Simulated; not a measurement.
# La2Sc2S6, PBE: a self-consistent calculation at fixed positions

Program: an electronic-structure code (development build), plane waves with its own PAW datasets. The cell is a known structure type with other elements put in, then strained and with its atoms displaced. It was generated, and needn't be a real material.

## Input

Lengths are in Å, energies in eV and positions fractional. Keys for the starting density, mixing and convergence are left out.

```yaml
crystal:
  lattice:
    - [3.901256, 0.032388, -0.010031]
    - [1.898332, -6.283184, 0.033448]
    - [0.024556, 0.058315, -9.518198]
  atoms:
    - { symbol: La, position: [0.676203, 0.540114, 0.729952] }
    - { symbol: La, position: [0.210947, 0.469232, 0.240207] }
    - { symbol: Sc, position: [0.032501, 0.986241, 0.996141] }
    - { symbol: Sc, position: [0.935036, 0.98962, 0.529339] }
    - { symbol: S, position: [0.390931, 0.307764, 0.974027] }
    - { symbol: S, position: [0.625132, 0.738256, 0.425688] }
    - { symbol: S, position: [0.611938, 0.74767, 0.070273] }
    - { symbol: S, position: [0.39642, 0.278195, 0.570345] }
    - { symbol: S, position: [0.075909, 0.826197, 0.780314] }
    - { symbol: S, position: [0.890355, 0.144608, 0.234369] }
kpoints:
  mp_grid: { grid: [5, 3, 2], shift: [0.0, 0.5, 0.0] }
magnetization:
  spin_polarized: false
scf:
  occupations: { method: fermi_dirac }
  lower_state_search: "off"
hamiltonian:
  pseudopotentials: { kind: paw }
  xc: pbe
basis:
  ecutwfc: 420
```

## Result

- Free energy: -22202.6748 eV per cell, -2220.2675 eV per atom (its zero depends on the PAW datasets)
- Energy extrapolated to zero smearing: -22202.6723 eV per cell
- Valence electrons: 80
- k-points at the start of the run: 16
- Spin: not polarised

Electrons near each atom are the smooth valence density's integral over a sphere (radii in Å: La 1.40, Sc 1.40, S 1.32). The spheres may overlap, only waves up to 11 Å⁻¹ are summed, and the values aren't ionic charges.

| Atom | Electrons |
|---|---|
| La 1 | 8.22 |
| La 2 | 8.19 |
| Sc 3 | 9.69 |
| Sc 4 | 9.45 |
| S 5 | 5.31 |
| S 6 | 5.32 |
| S 7 | 5.36 |
| S 8 | 5.39 |
| S 9 | 5.60 |
| S 10 | 5.39 |

Long-wave Fourier components of the smooth valence density, as the integral over the cell of the density times exp(-iG·r), in electrons:

| h k l | d, Å | Re | Im |
|---|---|---|---|
| 0 0 1 | 9.518 | 1.78 | 0.29 |
| 0 1 0 | 6.298 | 4.64 | 2.70 |
| 0 1 -1 | 5.282 | 5.09 | -0.52 |
| 0 1 1 | 5.223 | -3.79 | 0.85 |
| 0 0 2 | 4.759 | 6.58 | -6.29 |
| 0 1 -2 | 3.819 | 22.5 | -0.16 |
| 0 1 2 | 3.775 | 15.9 | -0.53 |
| 1 0 0 | 3.744 | 7.64 | 2.08 |
| 1 1 0 | 3.709 | 11.5 | 4.55 |
| 1 0 1 | 3.494 | -1.51 | -6.88 |
| 1 0 -1 | 3.474 | 4.28 | -4.38 |
| 1 1 1 | 3.457 | 3.80 | 2.49 |
| 1 1 -1 | 3.454 | -0.27 | -7.41 |
| 0 0 3 | 3.172 | 1.42 | 2.99 |

This state isn't known to be the ground state.
